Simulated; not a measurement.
# Y2, r2SCAN: a self-consistent calculation at fixed positions

Program: an electronic-structure code (development build), plane waves with its own PAW datasets. The cell is a known structure type with other elements put in, at an estimated volume. It was generated, and needn't be a real material.

## Input

Lengths are in Å, energies in eV and positions fractional. Keys for the starting density, mixing and convergence are left out.

```yaml
crystal:
  lattice:
    - [3.544068, 0.0, 0.0]
    - [-1.772034, 3.069254, 0.0]
    - [0.0, 0.0, 5.636393]
  atoms:
    - { symbol: "Y", position: [0.33333, 0.66667, 0.25] }
    - { symbol: "Y", position: [0.66666, 0.33333, 0.75] }
kpoints:
  mp_grid: { grid: [6, 6, 3], shift: [0.0, 0.0, 0.0] }
magnetization:
  spin_polarized: false
scf:
  occupations: { method: gaussian, width: 0.0384 }
  lower_state_search: "off"
hamiltonian:
  pseudopotentials: { kind: paw }
  xc: r2scan
basis:
  ecutwfc: 500
```

## Result

- Free energy: -7719.3615 eV per cell, -3859.6807 eV per atom (its zero depends on the PAW datasets)
- Energy extrapolated to zero smearing: -7719.3606 eV per cell
- Valence electrons: 22
- k-points at the start of the run: 14
- Spin: not polarised

Electrons near each atom are the smooth valence density's integral over a sphere (radii in Å: Y 1.40). The spheres may overlap, only waves up to 11 Å⁻¹ are summed, and the values aren't ionic charges.

| Atom | Electrons |
|---|---|
| Y 1 | 8.89 |
| Y 2 | 8.89 |

Long-wave Fourier components of the smooth valence density, as its integral over the cell times exp(-iG·r), in electrons:

| h k l | d, Å | Re | Im |
|---|---|---|---|
| 0 1 0 | 3.069 | -5.32 | 0.00 |
| 1 0 0 | 3.069 | -5.32 | 0.00 |
| 1 -1 0 | 3.069 | -5.32 | 0.00 |
| 0 0 2 | 2.818 | -9.61 | 0.00 |
| 0 1 1 | 2.696 | 7.88 | 0.00 |
| 0 1 -1 | 2.696 | -7.88 | 0.00 |
| 1 0 1 | 2.696 | -7.88 | 0.00 |
| 1 0 -1 | 2.696 | 7.88 | 0.00 |
| 1 -1 1 | 2.696 | 7.88 | 0.00 |
| 1 -1 -1 | 2.696 | -7.88 | 0.00 |
| 0 1 2 | 2.076 | 3.18 | 0.00 |
| 0 1 -2 | 2.076 | 3.18 | 0.00 |
| 1 0 2 | 2.076 | 3.18 | 0.00 |
| 1 0 -2 | 2.076 | 3.18 | 0.00 |

This state isn't known to be the ground state.
